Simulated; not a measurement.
# Sb2NdNi2CaSe, r2SCAN: a self-consistent calculation at fixed positions

Program: an electronic-structure code (development build), plane waves with its own PAW datasets. The cell is a stack of two films. It was generated, and needn't be a real material.

## Input

Lengths are in Å, energies in eV and positions fractional. Keys for the starting density, mixing and convergence are left out.

```yaml
crystal:
  lattice:
    - [4.296082, 0.027656, 0.009983]
    - [-0.027656, -4.303136, -0.003869]
    - [0.021046, 0.008156, 9.032668]
  atoms:
    - { symbol: Sb, position: [0.925146, 0.96441, 0.052489] }
    - { symbol: Sb, position: [0.446479, 0.442598, 0.362811] }
    - { symbol: Nd, position: [0.954572, 0.952503, 0.458561] }
    - { symbol: Ni, position: [0.905447, 0.434041, 0.218515] }
    - { symbol: Ni, position: [0.353945, 0.771879, 0.19712] }
    - { symbol: Ca, position: [0.630831, 0.293545, 0.748004] }
    - { symbol: Se, position: [0.143072, 0.623221, 0.756295] }
kpoints:
  mp_grid: { grid: [4, 4, 2], shift: [0.5, 0.5, 0.0] }
magnetization:
  spin_polarized: false
scf:
  occupations: { method: fermi_dirac }
  lower_state_search: standard
hamiltonian:
  pseudopotentials: { kind: paw }
  xc: r2scan
basis:
  ecutwfc: 500
```

## Result

- Free energy: -39334.2418 eV per cell, -5619.1774 eV per atom (its zero depends on the PAW datasets)
- Energy extrapolated to zero smearing: -39334.0043 eV per cell
- Valence electrons: 106
- k-points at the start of the run: 16
- Spin: not polarised

Electrons near each atom are the smooth valence density's integral over a sphere (radii in Å: Sb 1.40, Nd 1.40, Ni 1.38, Ca 1.40, Se 1.40). The spheres may overlap, only waves up to 11 Å⁻¹ are summed, and the values aren't ionic charges.

| Atom | Electrons |
|---|---|
| Sb 1 | 13.16 |
| Sb 2 | 13.64 |
| Nd 3 | 11.58 |
| Ni 4 | 17.85 |
| Ni 5 | 18.04 |
| Ca 6 | 8.56 |
| Se 7 | 15.16 |

Long-wave Fourier components of the smooth valence density, as its integral over the cell times exp(-iG·r), in electrons:

| h k l | d, Å | Re | Im |
|---|---|---|---|
| 0 0 1 | 9.033 | 1.55 | -27.6 |
| 0 0 2 | 4.516 | -31.9 | -5.69 |
| 0 1 0 | 4.303 | -14.3 | 12.7 |
| 1 0 0 | 4.296 | 15.1 | -4.80 |
| 0 1 -1 | 3.887 | 1.75 | 3.59 |
| 1 0 1 | 3.886 | 8.94 | 4.04 |
| 0 1 1 | 3.882 | 10.5 | 9.18 |
| 1 0 -1 | 3.872 | 6.05 | -0.28 |
| 1 0 2 | 3.120 | 7.82 | 2.67 |
| 0 1 -2 | 3.118 | 24.9 | 3.25 |
| 0 1 2 | 3.113 | 42.9 | -11.6 |
| 1 0 -2 | 3.105 | 4.83 | 20.3 |
| 1 -1 0 | 3.060 | -15.1 | 2.81 |
| 1 1 0 | 3.021 | 27.8 | 7.28 |

This state isn't known to be the ground state.
